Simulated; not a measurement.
# Fe2P2, r2SCAN: a self-consistent calculation at fixed positions

Program: an electronic-structure code (development build), plane waves with its own PAW datasets. The cell is a known structure type with other elements put in, at an estimated volume. It was generated, and needn't be a real material.

## Input

Lengths are in Å, energies in eV and positions fractional. Keys for the starting density, mixing and convergence are left out.

```yaml
crystal:
  lattice:
    - [2.76529647, 2.76529647, 0.0]
    - [-2.76529647, 2.76529647, 0.0]
    - [0.0, 0.0, 5.53059295]
  atoms:
    - { symbol: Fe, position: [0.0, 0.0, 0.0], spin: 5.0 }
    - { symbol: Fe, position: [0.5, 0.5, 0.5], spin: -5.0 }
    - { symbol: P, position: [0.5, 0.0, 0.25] }
    - { symbol: P, position: [0.0, 0.5, 0.75] }
kpoints:
  mp_grid: { grid: [5, 5, 3], shift: [0.5, 0.5, 0.0] }
magnetization:
  spin_polarized: true
scf:
  occupations: { method: fermi_dirac }
hamiltonian:
  pseudopotentials: { kind: paw }
  xc: r2scan
basis:
  ecutwfc: 500
```

## Result

- Free energy: -10489.4465 eV per cell, -2622.3616 eV per atom (its zero depends on the PAW datasets)
- Energy extrapolated to zero smearing: -10489.4214 eV per cell
- Valence electrons: 42
- k-points at the start of the run: 12
- Spin: collinear
- Total spin moment of the cell: about 0.0 μB

Electrons near each atom are the smooth valence density's integral over a sphere (radii in Å: Fe 1.40, P 1.39). The spheres may overlap, only waves up to 11 Å⁻¹ are summed, and the values aren't ionic charges. The spin moments are the program's own, from other spheres that don't overlap.

| Atom | Electrons | Spin moment, μB |
|---|---|---|
| Fe 1 | 15.30 | 3.34 |
| Fe 2 | 15.30 | -3.34 |
| P 3 | 4.60 | 0.00 |
| P 4 | 4.60 | 0.00 |

Long-wave Fourier components of the smooth valence density, as the integral over the cell of the density times exp(-iG·r), in electrons:

| h k l | d, Å | Re | Im |
|---|---|---|---|
| 0 1 1 | 3.193 | 23.3 | -4.08 |
| 0 1 -1 | 3.193 | 23.3 | 4.08 |
| 1 0 1 | 3.193 | 23.3 | 4.08 |
| 1 0 -1 | 3.193 | 23.3 | -4.08 |
| 0 0 2 | 2.765 | 18.7 | 0.00 |
| 1 1 0 | 2.765 | 18.6 | 0.00 |
| 1 -1 0 | 2.765 | 18.6 | 0.00 |
| 1 1 2 | 1.955 | 16.9 | 0.00 |
| 1 1 -2 | 1.955 | 16.9 | 0.00 |
| 1 -1 2 | 1.955 | 16.9 | 0.00 |
| 1 -1 -2 | 1.955 | 16.9 | 0.00 |
| 2 0 0 | 1.955 | 16.9 | 0.00 |
| 0 2 0 | 1.955 | 16.9 | 0.00 |
| 1 0 3 | 1.667 | 13.7 | 0.28 |

This state isn't known to be the ground state.
